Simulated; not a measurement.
# BaGaHSn, PBE: a self-consistent calculation at fixed positions

Program: an electronic-structure code (development build), plane waves with its own PAW datasets. The cell is strained, with displaced atoms. It was generated, and needn't be a real material.

## Input

Lengths are in Å, energies in eV and positions fractional. Keys for the starting density, mixing and convergence are left out.

```yaml
crystal:
  lattice:
    - [4.708218, -0.014742, 0.169039]
    - [-2.366876, 4.075294, 0.005221]
    - [0.196439, 0.120421, 5.546905]
  atoms:
    - { symbol: Ba, position: [0.011434, 0.982932, 0.006864] }
    - { symbol: Ga, position: [0.611174, 0.294423, 0.541923] }
    - { symbol: H, position: [0.672501, 0.356724, 0.848241] }
    - { symbol: Sn, position: [0.368841, 0.683018, 0.42695] }
kpoints:
  mp_grid: { grid: [5, 5, 3], shift: [0.5, 0.5, 0.5] }
magnetization:
  spin_polarized: false
scf:
  occupations: { method: fermi_dirac }
  lower_state_search: "off"
hamiltonian:
  pseudopotentials: { kind: paw }
  xc: pbe
basis:
  ecutwfc: 420
```

## Result

- Free energy: -15774.2352 eV per cell, -3943.5588 eV per atom (its zero depends on the PAW datasets)
- Energy extrapolated to zero smearing: -15774.2310 eV per cell
- Valence electrons: 38
- k-points at the start of the run: 38
- Spin: not polarised

Electrons near each atom are the smooth valence density's integral over a sphere (radii in Å: Ba 1.40, Ga 1.40, H 0.66, Sn 1.40). The spheres may overlap, only waves up to 11 Å⁻¹ are summed, and the values aren't ionic charges.

| Atom | Electrons |
|---|---|
| Ba 1 | 7.33 |
| Ga 2 | 12.03 |
| H 3 | 0.65 |
| Sn 4 | 12.34 |

Long-wave Fourier components of the smooth valence density, as its integral over the cell times exp(-iG·r), in electrons:

| h k l | d, Å | Re | Im |
|---|---|---|---|
| 0 0 1 | 5.532 | -14.1 | -1.77 |
| 1 -1 0 | 4.084 | -3.46 | -1.85 |
| 0 1 0 | 4.065 | -2.39 | -0.79 |
| 1 0 0 | 4.053 | -10.1 | -0.41 |
| 1 0 1 | 3.408 | 11.5 | 0.37 |
| 1 -1 1 | 3.350 | 17.3 | 0.11 |
| 0 1 1 | 3.347 | 16.2 | 2.08 |
| 1 -1 -1 | 3.225 | 4.00 | -0.03 |
| 0 1 -1 | 3.209 | 2.78 | 1.38 |
| 1 0 -1 | 3.147 | 20.3 | -0.37 |
| 0 0 2 | 2.766 | 14.7 | 2.02 |
| 1 0 2 | 2.379 | -0.04 | 0.33 |
| 1 -2 0 | 2.356 | 16.4 | -1.59 |
| 2 -1 0 | 2.350 | 15.4 | 0.85 |

This state isn't known to be the ground state.
